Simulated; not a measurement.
# Mn4V2GaIn, RPBE with spin-orbit coupling: a self-consistent calculation at fixed positions

Program: an electronic-structure code (development build), plane waves with its own PAW datasets. The cell is a crystal's, with a point defect. It was generated, and needn't be a real material.

## Input

Lengths are in Å, energies in eV and positions fractional. Keys for the starting density, mixing and convergence are left out.

```yaml
crystal:
  lattice:
    - [-3.146559, -0.116559, 3.106411]
    - [3.306264, -0.045144, 3.266116]
    - [0.071415, 6.185642, -0.161703]
  atoms:
    - { symbol: Mn, position: [0.030936, 0.491012, 0.259993], spin: 4.5, spin_axis: [-0.71139, -0.02635, 0.70231] }
    - { symbol: Mn, position: [0.497597, 0.041532, 0.710465], spin: 4.5, spin_axis: [-0.71139, -0.02635, 0.70231] }
    - { symbol: Mn, position: [0.007075, 0.543086, 0.726166], spin: 4.5, spin_axis: [-0.71139, -0.02635, 0.70231] }
    - { symbol: Mn, position: [0.471027, 0.001749, 0.253234], spin: 4.5, spin_axis: [-0.71139, -0.02635, 0.70231] }
    - { symbol: V, position: [0.041626, 0.009242, 0.476723], spin: 2, spin_axis: [-0.71139, -0.02635, 0.70231] }
    - { symbol: V, position: [0.553736, 0.549395, 0.024479], spin: 2, spin_axis: [-0.71139, -0.02635, 0.70231] }
    - { symbol: Ga, position: [0.924662, 0.999497, 0.995914] }
    - { symbol: In, position: [0.483586, 0.540886, 0.484756] }
kpoints:
  mp_grid: { grid: [4, 4, 3], shift: [0.0, 0.5, 0.5] }
magnetization:
  noncollinear: true
  spin_orbit: true
scf:
  occupations: { method: fermi_dirac, width: 0.1032 }
hamiltonian:
  pseudopotentials: { kind: paw_fr }
  xc: rpbe
basis:
  ecutwfc: 420
```

## Result

- Free energy: -30843.7544 eV per cell, -3855.4693 eV per atom (its zero depends on the PAW datasets)
- Energy extrapolated to zero smearing: -30843.6533 eV per cell
- Valence electrons: 112
- k-points at the start of the run: 48
- Spin: spinor wavefunctions
- Total spin moment of the cell: about (0.8, -7.2, 4.0) μB

Electrons near each atom are the smooth valence density's integral over a sphere (radii in Å: Mn 1.40, V 1.40, Ga 1.40, In 1.40). The spheres may overlap, only waves up to 11 Å⁻¹ are summed, and the values aren't ionic charges. The spin moments are the program's own, under a smooth weight round each atom that overlaps its neighbours', so an atom can show some of a neighbour's spin and they needn't add up to the total.

| Atom | Electrons | Spin moment (x, y, z), μB |
|---|---|---|
| Mn 1 | 14.51 | 0.27, -2.38, 1.33 |
| Mn 2 | 14.36 | 0.30, -2.61, 1.46 |
| Mn 3 | 14.24 | 0.31, -2.76, 1.54 |
| Mn 4 | 14.51 | 0.26, -2.31, 1.29 |
| V 5 | 12.24 | -0.15, 1.35, -0.76 |
| V 6 | 12.06 | -0.18, 1.61, -0.90 |
| Ga 7 | 12.09 | 0.00, 0.01, -0.01 |
| In 8 | 11.91 | 0.00, -0.03, 0.02 |

Long-wave Fourier components of the smooth valence density, as its integral over the cell times exp(-iG·r), in electrons:

| h k l | d, Å | Re | Im |
|---|---|---|---|
| 0 0 1 | 6.178 | -5.94 | -4.81 |
| 0 1 0 | 4.646 | 1.76 | 4.50 |
| 1 0 0 | 4.417 | -0.02 | -0.79 |
| 0 1 -1 | 3.751 | 0.02 | 0.65 |
| 1 0 -1 | 3.687 | 4.20 | 10.0 |
| 0 1 1 | 3.677 | -0.70 | 2.42 |
| 1 0 1 | 3.506 | -3.28 | 12.5 |
| 1 -1 0 | 3.223 | -8.86 | 0.30 |
| 1 1 0 | 3.180 | -10.6 | 0.63 |
| 0 0 2 | 3.089 | -7.32 | -4.60 |
| 1 1 -1 | 2.890 | 11.4 | 3.39 |
| 1 -1 -1 | 2.886 | 0.60 | 6.11 |
| 1 -1 1 | 2.829 | 11.3 | 1.53 |
| 1 1 1 | 2.769 | -2.82 | 0.17 |

This state isn't known to be the ground state.
